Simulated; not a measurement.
# CaO, r2SCAN: a self-consistent calculation at fixed positions

Program: an electronic-structure code (development build), plane waves with its own PAW datasets. The cell matches entry 9006741 of the Crystallography Open Database, at 1.004 times its volume per atom.

## Input

Lengths are in Å, energies in eV and positions fractional. Keys for the starting density, mixing and convergence are left out.

```yaml
crystal:
  lattice:
    - [0.0, 2.49132486, 2.49132486]
    - [2.49132486, 0.0, 2.49132486]
    - [2.49132486, 2.49132486, 0.0]
  atoms:
    - { symbol: Ca, position: [0.0, 0.0, 0.0] }
    - { symbol: O, position: [0.5, 0.5, 0.5] }
kpoints:
  mp_grid: { grid: [6, 6, 6], shift: [0.0, 0.0, 0.0] }
magnetization:
  spin_polarized: false
scf:
  occupations: { method: fermi_dirac, width: 0.0159 }
  lower_state_search: "off"
hamiltonian:
  pseudopotentials: { kind: paw }
  xc: r2scan
basis:
  ecutwfc: 500
```

## Result

- Free energy: -2393.9720 eV per cell, -1196.9860 eV per atom (its zero depends on the PAW datasets)
- Energy extrapolated to zero smearing: -2393.9720 eV per cell
- Valence electrons: 16
- k-points at the start of the run: 16
- Spin: not polarised

Electrons near each atom are the smooth valence density's integral over a sphere (radii in Å: Ca 1.40, O 0.95). The spheres may overlap, only waves up to 11 Å⁻¹ are summed, and the values aren't ionic charges.

| Atom | Electrons |
|---|---|
| Ca 1 | 8.49 |
| O 2 | 5.64 |

Long-wave Fourier components of the smooth valence density, as its integral over the cell times exp(-iG·r), in electrons:

| h k l | d, Å | Re | Im |
|---|---|---|---|
| 0 0 1 | 2.877 | 0.96 | 0.00 |
| 0 1 0 | 2.877 | 0.96 | 0.00 |
| 1 0 0 | 2.877 | 0.96 | 0.00 |
| 1 1 1 | 2.877 | 0.96 | 0.00 |
| 0 1 1 | 2.491 | 8.73 | 0.00 |
| 1 0 1 | 2.491 | 8.73 | 0.00 |
| 1 1 0 | 2.491 | 8.73 | 0.00 |
| 0 1 -1 | 1.762 | 5.28 | 0.00 |
| 1 0 -1 | 1.762 | 5.28 | 0.00 |
| 1 1 2 | 1.762 | 5.28 | 0.00 |
| 1 -1 0 | 1.762 | 5.28 | 0.00 |
| 1 2 1 | 1.762 | 5.28 | 0.00 |
| 2 1 1 | 1.762 | 5.28 | 0.00 |
| 0 1 2 | 1.502 | 0.28 | 0.00 |

This state isn't known to be the ground state.
